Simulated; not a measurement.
# K2H8Al2, a composed functional: a self-consistent calculation at fixed positions

Program: an electronic-structure code (development build), plane waves with its own PAW datasets. The cell matches entry 1533793 of the Crystallography Open Database, at 1.039 times its volume per atom.

## Input

Lengths are in Å, energies in eV and positions fractional. Keys for the starting density, mixing and convergence are left out.

```yaml
crystal:
  lattice:
    - [0.0, 5.512426, 0.0]
    - [5.512426, 0.0, 0.0]
    - [2.756213, 2.756213, -6.412424]
  atoms:
    - { symbol: K, position: [0.375, 0.125, 0.75] }
    - { symbol: K, position: [0.625, 0.875, 0.25] }
    - { symbol: H, position: [0.8952, 0.7999, 0.9182] }
    - { symbol: H, position: [0.2999, 0.1866, 0.4182] }
    - { symbol: H, position: [0.6866, 0.2819, 0.9182] }
    - { symbol: H, position: [0.7819, 0.3952, 0.4182] }
    - { symbol: H, position: [0.1048, 0.2001, 0.0818] }
    - { symbol: H, position: [0.7001, 0.8134, 0.5818] }
    - { symbol: H, position: [0.3134, 0.7181, 0.0818] }
    - { symbol: H, position: [0.2181, 0.6048, 0.5818] }
    - { symbol: Al, position: [0.875, 0.625, 0.75] }
    - { symbol: Al, position: [0.125, 0.375, 0.25] }
kpoints:
  mp_grid: { grid: [4, 4, 3], shift: [0.5, 0.5, 0.0] }
magnetization:
  spin_polarized: false
scf:
  occupations: { method: fermi_dirac, width: 0.0376 }
  lower_state_search: "off"
hamiltonian:
  pseudopotentials: { kind: paw }
  xc:
    exchange: { pbe: { weight: 1.0, kappa: 1.048, mu: 0.2571 } }
    correlation: { pbe: { weight: 1.0, beta: 0.0861 } }
basis:
  ecutwfc: 420
```

## Result

- Free energy: -4308.8231 eV per cell, -359.0686 eV per atom (its zero depends on the PAW datasets)
- Energy extrapolated to zero smearing: -4308.8231 eV per cell
- Valence electrons: 32
- k-points at the start of the run: 24
- Spin: not polarised

Electrons near each atom are the smooth valence density's integral over a sphere (radii in Å: K 1.40, H 0.66, Al 1.40). The spheres may overlap, only waves up to 11 Å⁻¹ are summed, and the values aren't ionic charges.

| Atom | Electrons |
|---|---|
| K 1 | 7.84 |
| K 2 | 7.84 |
| H 3 | 0.63 |
| H 4 | 0.63 |
| H 5 | 0.63 |
| H 6 | 0.63 |
| H 7 | 0.63 |
| H 8 | 0.63 |
| H 9 | 0.63 |
| H 10 | 0.63 |
| Al 11 | 1.85 |
| Al 12 | 1.85 |

Long-wave Fourier components of the smooth valence density, as its integral over the cell times exp(-iG·r), in electrons:

| h k l | d, Å | Re | Im |
|---|---|---|---|
| 0 1 0 | 5.064 | 7.07 | 0.00 |
| 0 1 1 | 5.064 | 7.07 | 0.00 |
| 1 0 0 | 5.064 | -7.07 | 0.00 |
| 1 0 1 | 5.064 | 7.07 | 0.00 |
| 0 1 2 | 3.378 | -4.96 | 0.00 |
| 0 1 -1 | 3.378 | -4.96 | 0.00 |
| 1 0 2 | 3.378 | 4.96 | 0.00 |
| 1 0 -1 | 3.378 | -4.96 | 0.00 |
| 1 1 0 | 3.331 | -12.2 | 0.00 |
| 1 1 2 | 3.331 | 12.2 | 0.00 |
| 1 -1 1 | 3.331 | 12.2 | 0.00 |
| 1 -1 -1 | 3.331 | -12.2 | 0.00 |
| 0 0 2 | 3.206 | -8.67 | 0.00 |
| 0 2 1 | 2.756 | 7.79 | 0.00 |

This state isn't known to be the ground state.
